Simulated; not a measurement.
# Ni2Te2, PBEsol: a self-consistent calculation at fixed positions

Program: an electronic-structure code (development build), plane waves with its own PAW datasets. The cell is a known structure type with other elements put in, at an estimated volume. It was generated, and needn't be a real material.

## Input

Lengths are in Å, energies in eV and positions fractional. Keys for the starting density, mixing and convergence are left out.

```yaml
crystal:
  lattice:
    - [4.062093, 0.0, 0.0]
    - [-2.031046, 3.517878, 0.0]
    - [0.0, 0.0, 6.590689]
  atoms:
    - { symbol: Ni, position: [0.0, 0.0, 0.0], spin: 1.24, spin_axis: [0.0, 0.0, 1.0] }
    - { symbol: Ni, position: [0.0, 0.0, 0.5], spin: 1.24, spin_axis: [0.22908, 0.0, -0.97341] }
    - { symbol: Te, position: [0.3333, 0.6667, 0.25] }
    - { symbol: Te, position: [0.6666, 0.3333, 0.75] }
kpoints:
  mp_grid: { grid: [5, 5, 3], shift: [0.0, 0.0, 0.5] }
magnetization:
  noncollinear: true
  spin_orbit: false
scf:
  occupations: { method: fermi_dirac }
hamiltonian:
  pseudopotentials: { kind: paw }
  xc: pbesol
basis:
  ecutwfc: 420
```

## Result

The moments were held by a constraint that the input above leaves out: spin_locking {"lock_directions": true}.

- Free energy: -25411.9656 eV per cell, -6352.9914 eV per atom (its zero depends on the PAW datasets)
- Energy extrapolated to zero smearing: -25411.8826 eV per cell
- Valence electrons: 68
- k-points at the start of the run: 18
- Spin: spinor wavefunctions
- Total spin moment of the cell: about (0.1, 0.0, 0.0) μB

Electrons near each atom are the smooth valence density's integral over a sphere (radii in Å: Ni 1.38, Te 1.40). The spheres may overlap, only waves up to 11 Å⁻¹ are summed, and the values aren't ionic charges. The spin moments are the program's own, under a smooth weight round each atom that overlaps its neighbours', so an atom can show some of a neighbour's spin and they needn't add up to the total.

| Atom | Electrons | Spin moment (x, y, z), μB |
|---|---|---|
| Ni 1 | 17.18 | 0.00, 0.00, 0.24 |
| Ni 2 | 17.18 | 0.06, 0.00, -0.24 |
| Te 3 | 13.90 | 0.00, 0.00, 0.00 |
| Te 4 | 13.90 | 0.00, 0.00, 0.00 |

Long-wave Fourier components of the smooth valence density, as its integral over the cell times exp(-iG·r), in electrons:

| h k l | d, Å | Re | Im |
|---|---|---|---|
| 0 1 0 | 3.518 | 18.5 | 0.00 |
| 1 -1 0 | 3.518 | 18.5 | 0.00 |
| 1 0 0 | 3.518 | 18.5 | 0.00 |
| 0 0 2 | 3.295 | 8.18 | 0.00 |
| 0 1 1 | 3.103 | 16.6 | 0.00 |
| 0 1 -1 | 3.103 | -16.6 | 0.00 |
| 1 0 1 | 3.103 | -16.6 | -0.01 |
| 1 0 -1 | 3.103 | 16.6 | 0.01 |
| 1 -1 1 | 3.103 | 16.6 | 0.01 |
| 1 -1 -1 | 3.103 | -16.6 | -0.01 |
| 0 1 2 | 2.405 | 31.4 | 0.00 |
| 0 1 -2 | 2.405 | 31.4 | 0.00 |
| 1 0 2 | 2.405 | 31.5 | 0.00 |
| 1 0 -2 | 2.405 | 31.5 | 0.00 |
